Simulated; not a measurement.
# Cl2N2Ti2, PBE: a self-consistent calculation at fixed positions

Program: an electronic-structure code (development build), plane waves with its own PAW datasets. The cell is strained, with displaced atoms. It was generated, and needn't be a real material.

## Input

Lengths are in Å, energies in eV and positions fractional. Keys for the starting density, mixing and convergence are left out.

```yaml
crystal:
  lattice:
    - [4.045779, 0.033902, 0.01152]
    - [0.028055, 3.302303, 0.024224]
    - [0.022832, 0.058018, 7.955464]
  atoms:
    - { symbol: Cl, position: [0.970534, 0.007775, 0.324493] }
    - { symbol: Cl, position: [0.5168, 0.495525, 0.663117] }
    - { symbol: "N", position: [0.973122, 0.995877, 0.948291] }
    - { symbol: "N", position: [0.517956, 0.511136, 0.035348] }
    - { symbol: Ti, position: [0.974529, 0.534309, 0.075933], spin: 1, spin_axis: [-0.25374, -0.62324, -0.73972] }
    - { symbol: Ti, position: [0.524516, 0.980549, 0.927166], spin: 1, spin_axis: [0.62994, -0.46963, -0.61857] }
kpoints:
  mp_grid: { grid: [5, 5, 3], shift: [0.5, 0.0, 0.0] }
magnetization:
  noncollinear: true
  spin_orbit: false
scf:
  occupations: { method: fermi_dirac }
hamiltonian:
  pseudopotentials: { kind: paw }
  xc: pbe
total_charge: -2
basis:
  ecutwfc: 420
```

## Result

- Free energy: -7918.8185 eV per cell, -1319.8031 eV per atom (its zero depends on the PAW datasets)
- Energy extrapolated to zero smearing: -7918.7505 eV per cell
- Valence electrons: 50
- k-points at the start of the run: 38
- Spin: spinor wavefunctions, with every site's spin moment under 0.01 μB

Electrons near each atom are the smooth valence density's integral over a sphere (radii in Å: Cl 1.28, N 1.02, Ti 1.40). The spheres may overlap, only waves up to 11 Å⁻¹ are summed, and the values aren't ionic charges.

| Atom | Electrons |
|---|---|
| Cl 1 | 6.38 |
| Cl 2 | 6.36 |
| N 3 | 5.23 |
| N 4 | 5.28 |
| Ti 5 | 12.22 |
| Ti 6 | 12.53 |

Long-wave Fourier components of the smooth valence density, as its integral over the cell times exp(-iG·r), in electrons:

| h k l | d, Å | Re | Im |
|---|---|---|---|
| 0 0 1 | 7.955 | 22.7 | 0.07 |
| 1 0 0 | 4.045 | -0.12 | 5.38 |
| 0 0 2 | 3.977 | 12.6 | 0.09 |
| 1 0 1 | 3.614 | 0.37 | -10.0 |
| 1 0 -1 | 3.598 | -0.16 | 15.6 |
| 0 1 0 | 3.302 | 0.15 | 2.73 |
| 0 1 1 | 3.065 | 0.65 | 4.86 |
| 0 1 -1 | 3.034 | 0.06 | 0.58 |
| 1 0 2 | 2.844 | -1.33 | -0.61 |
| 1 0 -2 | 2.828 | -0.74 | 3.80 |
| 0 0 3 | 2.652 | 12.4 | 1.26 |
| 1 1 0 | 2.579 | -1.39 | 0.76 |
| 0 1 2 | 2.559 | 0.18 | 19.7 |
| 1 -1 0 | 2.537 | -0.79 | -0.04 |

This state isn't known to be the ground state.
